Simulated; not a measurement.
# AgReF6, a composed functional: a self-consistent calculation at fixed positions

Program: an electronic-structure code (development build), plane waves with its own PAW datasets. The cell is a crystal's, with a point defect. It was generated, and needn't be a real material.

## Input

Lengths are in Å, energies in eV and positions fractional. Keys for the starting density, mixing and convergence are left out.

```yaml
crystal:
  lattice:
    - [4.680875, 0.129541, -0.044783]
    - [-2.228251, 3.928267, 0.008689]
    - [-0.117262, -2.677027, 4.532434]
  atoms:
    - { symbol: Ag, position: [0.987642, 0.955585, 0.018011] }
    - { symbol: Re, position: [0.531925, 0.015167, 0.528577] }
    - { symbol: F, position: [0.895887, 0.514727, 0.754575] }
    - { symbol: F, position: [0.229511, 0.161615, 0.747688] }
    - { symbol: F, position: [0.570009, 0.845928, 0.764117] }
    - { symbol: F, position: [0.061619, 0.504806, 0.273062] }
    - { symbol: F, position: [0.783542, 0.853848, 0.283147] }
    - { symbol: F, position: [0.402694, 0.122684, 0.213968] }
kpoints:
  mp_grid: { grid: [5, 5, 4], shift: [0.0, 0.5, 0.0] }
magnetization:
  spin_polarized: false
scf:
  occupations: { method: fermi_dirac }
  lower_state_search: "off"
hamiltonian:
  pseudopotentials: { kind: paw }
  xc: { exchange: r2scan, correlation: pbesol }
basis:
  ecutwfc: 500
```

## Result

- Free energy: -23364.6955 eV per cell, -2920.5869 eV per atom (its zero depends on the PAW datasets)
- Energy extrapolated to zero smearing: -23364.5864 eV per cell
- Valence electrons: 76
- k-points at the start of the run: 51
- Spin: not polarised

Electrons near each atom are the smooth valence density's integral over a sphere (radii in Å: Ag 1.40, Re 1.40, F 0.96). The spheres may overlap, only waves up to 11 Å⁻¹ are summed, and the values aren't ionic charges.

| Atom | Electrons |
|---|---|
| Ag 1 | 19.94 |
| Re 2 | 14.57 |
| F 3 | 7.09 |
| F 4 | 6.79 |
| F 5 | 6.92 |
| F 6 | 6.77 |
| F 7 | 6.92 |
| F 8 | 6.91 |

Long-wave Fourier components of the smooth valence density, as its integral over the cell times exp(-iG·r), in electrons:

| h k l | d, Å | Re | Im |
|---|---|---|---|
| 0 0 1 | 4.523 | 4.45 | 0.43 |
| 1 0 0 | 3.934 | 6.78 | 3.46 |
| 0 1 -1 | 3.833 | 4.19 | 4.43 |
| 1 -1 0 | 3.796 | 3.18 | -3.75 |
| 1 0 -1 | 3.562 | 20.5 | 3.00 |
| 0 1 0 | 3.429 | 24.6 | 3.94 |
| 1 -1 1 | 3.388 | 20.3 | -6.87 |
| 1 0 1 | 2.598 | 15.5 | -5.53 |
| 0 1 -2 | 2.591 | 18.9 | 8.00 |
| 1 -1 -1 | 2.587 | 17.7 | -3.15 |
| 1 1 -1 | 2.369 | 1.22 | 2.75 |
| 2 -1 0 | 2.337 | 6.03 | -4.60 |
| 1 0 -2 | 2.289 | 5.19 | -0.86 |
| 0 0 2 | 2.261 | -11.0 | -2.20 |

This state isn't known to be the ground state.
